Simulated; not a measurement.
# Te6, HSE06: a self-consistent calculation at fixed positions

Program: an electronic-structure code (development build), plane waves with its own PAW datasets. The cell is strained, with displaced atoms. It was generated, and needn't be a real material.

## Input

Lengths are in Å, energies in eV and positions fractional. Keys for the starting density, mixing and convergence are left out.

```yaml
crystal:
  lattice:
    - [2.164766, 3.813172, 0.02558]
    - [-6.694231, 3.928616, 0.04957]
    - [-0.015955, 0.0485, 5.886507]
  atoms:
    - { symbol: Te, position: [0.626678, 0.375099, 0.167162] }
    - { symbol: Te, position: [0.136384, 0.867723, 0.173414] }
    - { symbol: Te, position: [0.113438, 0.154158, 0.835835] }
    - { symbol: Te, position: [0.657234, 0.640487, 0.821901] }
    - { symbol: Te, position: [0.733711, 0.983748, 0.492636] }
    - { symbol: Te, position: [0.197166, 0.517836, 0.501921] }
kpoints:
  mp_grid: { grid: [3, 1, 2], shift: [0, 0, 0] }
magnetization:
  spin_polarized: false
scf:
  occupations: { method: fermi_dirac }
hamiltonian:
  pseudopotentials: { kind: paw }
  xc: hse06
basis:
  ecutwfc: 420
```

## Result

The hybrid ran on the mesh above. Its free energy and density were then corrected to a 4×3×3 mesh, by adding the change that a PBE run showed between the two meshes.

- Free energy: -41905.6176 eV per cell, -6984.2696 eV per atom (its zero depends on the PAW datasets)
- Valence electrons: 96
- k-points at the start of the run: 4
- Spin: not polarised

Electrons near each atom are the smooth valence density's integral over a sphere (radii in Å: Te 1.40). The spheres may overlap, only waves up to 11 Å⁻¹ are summed, and the values aren't ionic charges.

| Atom | Electrons |
|---|---|
| Te 1 | 13.98 |
| Te 2 | 14.00 |
| Te 3 | 13.95 |
| Te 4 | 13.97 |
| Te 5 | 14.00 |
| Te 6 | 13.96 |

Long-wave Fourier components of the smooth valence density, as its integral over the cell times exp(-iG·r), in electrons:

| h k l | d, Å | Re | Im |
|---|---|---|---|
| 0 1 0 | 7.761 | -1.46 | 2.78 |
| 0 0 1 | 5.886 | -1.17 | -0.41 |
| 0 1 1 | 4.719 | 0.40 | -5.41 |
| 0 1 -1 | 4.661 | -1.04 | -2.31 |
| 1 0 0 | 4.384 | 4.60 | 2.29 |
| 0 2 0 | 3.880 | 14.7 | 0.68 |
| 1 1 0 | 3.841 | 13.1 | -0.33 |
| 1 -1 0 | 3.794 | 15.5 | 0.62 |
| 1 0 1 | 3.535 | -3.20 | 1.90 |
| 1 0 -1 | 3.497 | 0.61 | -2.10 |
| 0 2 1 | 3.259 | 11.8 | -3.66 |
| 1 1 1 | 3.241 | 29.0 | -49.8 |
| 0 2 -1 | 3.221 | -56.5 | 5.02 |
| 1 -1 1 | 3.194 | -5.22 | -9.20 |

This state isn't known to be the ground state.
